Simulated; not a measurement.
# Ca2Sb2Cu2, r2SCAN: a self-consistent calculation at fixed positions

Program: an electronic-structure code (development build), plane waves with its own PAW datasets. The cell matches entry 1540131 of the Crystallography Open Database, at 1.004 times its volume per atom.

## Input

Lengths are in Å, energies in eV and positions fractional. Keys for the starting density, mixing and convergence are left out.

```yaml
crystal:
  lattice:
    - [4.457188, 0.0, 0.0]
    - [-2.228594, 3.860039, 0.0]
    - [0.0, 0.0, 8.157326]
  atoms:
    - { symbol: Ca, position: [0.0, 0.0, 0.0] }
    - { symbol: Ca, position: [0.0, 0.0, 0.5] }
    - { symbol: Sb, position: [0.3333, 0.6667, 0.75] }
    - { symbol: Sb, position: [0.6666, 0.3333, 0.25] }
    - { symbol: Cu, position: [0.3333, 0.6667, 0.25] }
    - { symbol: Cu, position: [0.6666, 0.3333, 0.75] }
kpoints:
  mp_grid: { grid: [5, 5, 3], shift: [0.0, 0.0, 0.0] }
magnetization:
  spin_polarized: false
scf:
  occupations: { method: fermi_dirac }
  lower_state_search: "off"
hamiltonian:
  pseudopotentials: { kind: paw }
  xc: r2scan
basis:
  ecutwfc: 500
```

## Result

- Free energy: -29908.7726 eV per cell, -4984.7954 eV per atom (its zero depends on the PAW datasets)
- Energy extrapolated to zero smearing: -29908.7607 eV per cell
- Valence electrons: 88
- k-points at the start of the run: 18
- Spin: not polarised

Electrons near each atom are the smooth valence density's integral over a sphere (radii in Å: Ca 1.40, Sb 1.40, Cu 1.40). The spheres may overlap, only waves up to 11 Å⁻¹ are summed, and the values aren't ionic charges.

| Atom | Electrons |
|---|---|
| Ca 1 | 8.40 |
| Ca 2 | 8.40 |
| Sb 3 | 13.35 |
| Sb 4 | 13.35 |
| Cu 5 | 18.59 |
| Cu 6 | 18.59 |

Long-wave Fourier components of the smooth valence density, as its integral over the cell times exp(-iG·r), in electrons:

| h k l | d, Å | Re | Im |
|---|---|---|---|
| 0 0 2 | 4.079 | -40.9 | 0.00 |
| 0 1 0 | 3.860 | -13.4 | 0.00 |
| 1 0 0 | 3.860 | -13.4 | -0.01 |
| 1 -1 0 | 3.860 | -13.4 | -0.01 |
| 0 1 1 | 3.489 | 9.50 | 0.00 |
| 0 1 -1 | 3.489 | -9.50 | 0.00 |
| 1 0 1 | 3.489 | -9.50 | 0.00 |
| 1 0 -1 | 3.489 | 9.50 | 0.00 |
| 1 -1 1 | 3.489 | 9.50 | 0.00 |
| 1 -1 -1 | 3.489 | -9.50 | 0.00 |
| 0 1 2 | 2.804 | 33.0 | 0.00 |
| 0 1 -2 | 2.804 | 33.0 | 0.00 |
| 1 0 2 | 2.804 | 33.0 | 0.01 |
| 1 0 -2 | 2.804 | 33.0 | 0.01 |

This state isn't known to be the ground state.
